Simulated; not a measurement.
# Ru2Nd3Cr3, PBE: a self-consistent calculation at fixed positions

Program: an electronic-structure code (development build), plane waves with its own PAW datasets. The cell is a crystal's, with a point defect. It was generated, and needn't be a real material.

## Input

Lengths are in Å, energies in eV and positions fractional. Keys for the starting density, mixing and convergence are left out.

```yaml
crystal:
  lattice:
    - [3.449449, 6.116529, -0.042112]
    - [-3.515193, 6.154486, 0.032093]
    - [-0.040764, -0.003178, 3.889124]
  atoms:
    - { symbol: Ru, position: [0.244934, 0.769927, 0.045034] }
    - { symbol: Ru, position: [0.769638, 0.018948, 0.95927] }
    - { symbol: Nd, position: [0.587237, 0.417771, 0.526141] }
    - { symbol: Nd, position: [0.374875, 0.024577, 0.491477] }
    - { symbol: Nd, position: [0.981525, 0.582881, 0.591155] }
    - { symbol: Cr, position: [0.960427, 0.028585, 0.512254] }
    - { symbol: Cr, position: [0.344794, 0.316023, 0.974637] }
    - { symbol: Cr, position: [0.683335, 0.690541, 0.087306] }
kpoints:
  mp_grid: { grid: [3, 3, 5], shift: [0.0, 0.5, 0.0] }
magnetization:
  spin_polarized: false
scf:
  occupations: { method: fermi_dirac }
  lower_state_search: "off"
hamiltonian:
  pseudopotentials: { kind: paw }
  xc: pbe
basis:
  ecutwfc: 420
```

## Result

- Free energy: -43874.8081 eV per cell, -5484.3510 eV per atom (its zero depends on the PAW datasets)
- Energy extrapolated to zero smearing: -43874.1044 eV per cell
- Valence electrons: 116
- k-points at the start of the run: 23
- Spin: not polarised

Electrons near each atom are the smooth valence density's integral over a sphere (radii in Å: Ru 1.40, Nd 1.40, Cr 1.40). The spheres may overlap, only waves up to 11 Å⁻¹ are summed, and the values aren't ionic charges.

| Atom | Electrons |
|---|---|
| Ru 1 | 14.96 |
| Ru 2 | 15.26 |
| Nd 3 | 11.74 |
| Nd 4 | 11.74 |
| Nd 5 | 11.78 |
| Cr 6 | 13.65 |
| Cr 7 | 13.43 |
| Cr 8 | 13.41 |

Long-wave Fourier components of the smooth valence density, as its integral over the cell times exp(-iG·r), in electrons:

| h k l | d, Å | Re | Im |
|---|---|---|---|
| 1 1 0 | 6.135 | 6.13 | 12.3 |
| 0 1 0 | 6.084 | 9.90 | 8.52 |
| 1 0 0 | 6.028 | -4.25 | 3.26 |
| 0 0 1 | 3.889 | 7.46 | 2.23 |
| 1 2 0 | 3.543 | 27.2 | 3.68 |
| 2 1 0 | 3.510 | 6.03 | 6.42 |
| 1 -1 0 | 3.482 | 11.9 | -5.58 |
| 0 1 1 | 3.303 | 7.13 | 10.4 |
| 1 0 -1 | 3.297 | -10.7 | -7.56 |
| 1 1 -1 | 3.287 | 5.41 | 13.3 |
| 1 1 1 | 3.282 | -14.1 | 11.6 |
| 0 1 -1 | 3.251 | -9.40 | 11.4 |
| 1 0 1 | 3.239 | -12.6 | 3.14 |
| 2 2 0 | 3.068 | 19.5 | 6.20 |

This state isn't known to be the ground state.
